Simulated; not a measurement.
# Fe2, PBE: a self-consistent calculation at fixed positions

Program: an electronic-structure code (development build), plane waves with its own PAW datasets. The cell is a known structure type with other elements put in, at an estimated volume. It was generated, and needn't be a real material.

## Input

Lengths are in Å, energies in eV and positions fractional. Keys for the starting density, mixing and convergence are left out.

```yaml
crystal:
  lattice:
    - [2.52572955, 0.0, 0.0]
    - [0.0, 2.52572955, 0.0]
    - [0.0, 0.0, 3.57192098]
  atoms:
    - { symbol: Fe, position: [0.0, 0.0, 0.0], spin: 3.86, spin_axis: [0.0, 0.0, 1.0] }
    - { symbol: Fe, position: [0.5, 0.5, 0.5], spin: 3.86, spin_axis: [0.86603, 0.0, 0.5] }
kpoints:
  mp_grid: { grid: [7, 7, 5], shift: [0.5, 0.5, 0.0] }
magnetization:
  noncollinear: true
  spin_orbit: false
scf:
  occupations: { method: fermi_dirac }
hamiltonian:
  pseudopotentials: { kind: paw }
  xc: pbe
basis:
  ecutwfc: 420
```

## Result

The moments were held by a constraint that the input above leaves out: spin_locking {"lock_directions": true}.

- Free energy: -8960.7403 eV per cell, -4480.3701 eV per atom (its zero depends on the PAW datasets)
- Energy extrapolated to zero smearing: -8960.6925 eV per cell
- Valence electrons: 32
- k-points at the start of the run: 30
- Spin: spinor wavefunctions
- Total spin moment of the cell: about (1.7, 0.0, 2.9) μB

Electrons near each atom are the smooth valence density's integral over a sphere (radii in Å: Fe 1.40). The spheres may overlap, only waves up to 11 Å⁻¹ are summed, and the values aren't ionic charges. The spin moments are the program's own, under a smooth weight round each atom that overlaps its neighbours', so an atom can show some of a neighbour's spin and they needn't add up to the total.

| Atom | Electrons | Spin moment (x, y, z), μB |
|---|---|---|
| Fe 1 | 16.02 | 0.03, 0.00, 1.92 |
| Fe 2 | 16.02 | 1.65, 0.00, 0.99 |

Long-wave Fourier components of the smooth valence density, as its integral over the cell times exp(-iG·r), in electrons:

| h k l | d, Å | Re | Im |
|---|---|---|---|
| 0 1 1 | 2.062 | 17.2 | 0.00 |
| 0 1 -1 | 2.062 | 17.2 | 0.00 |
| 1 0 1 | 2.062 | 17.2 | 0.00 |
| 1 0 -1 | 2.062 | 17.2 | 0.00 |
| 1 1 0 | 1.786 | 14.8 | 0.00 |
| 1 -1 0 | 1.786 | 14.8 | 0.00 |
| 0 0 2 | 1.786 | 14.8 | 0.00 |
| 0 2 0 | 1.263 | 8.87 | 0.00 |
| 2 0 0 | 1.263 | 8.87 | 0.00 |
| 1 1 2 | 1.263 | 8.85 | 0.00 |
| 1 1 -2 | 1.263 | 8.85 | 0.00 |
| 1 -1 2 | 1.263 | 8.85 | 0.00 |
| 1 -1 -2 | 1.263 | 8.85 | 0.00 |
| 1 2 1 | 1.077 | 6.07 | 0.00 |
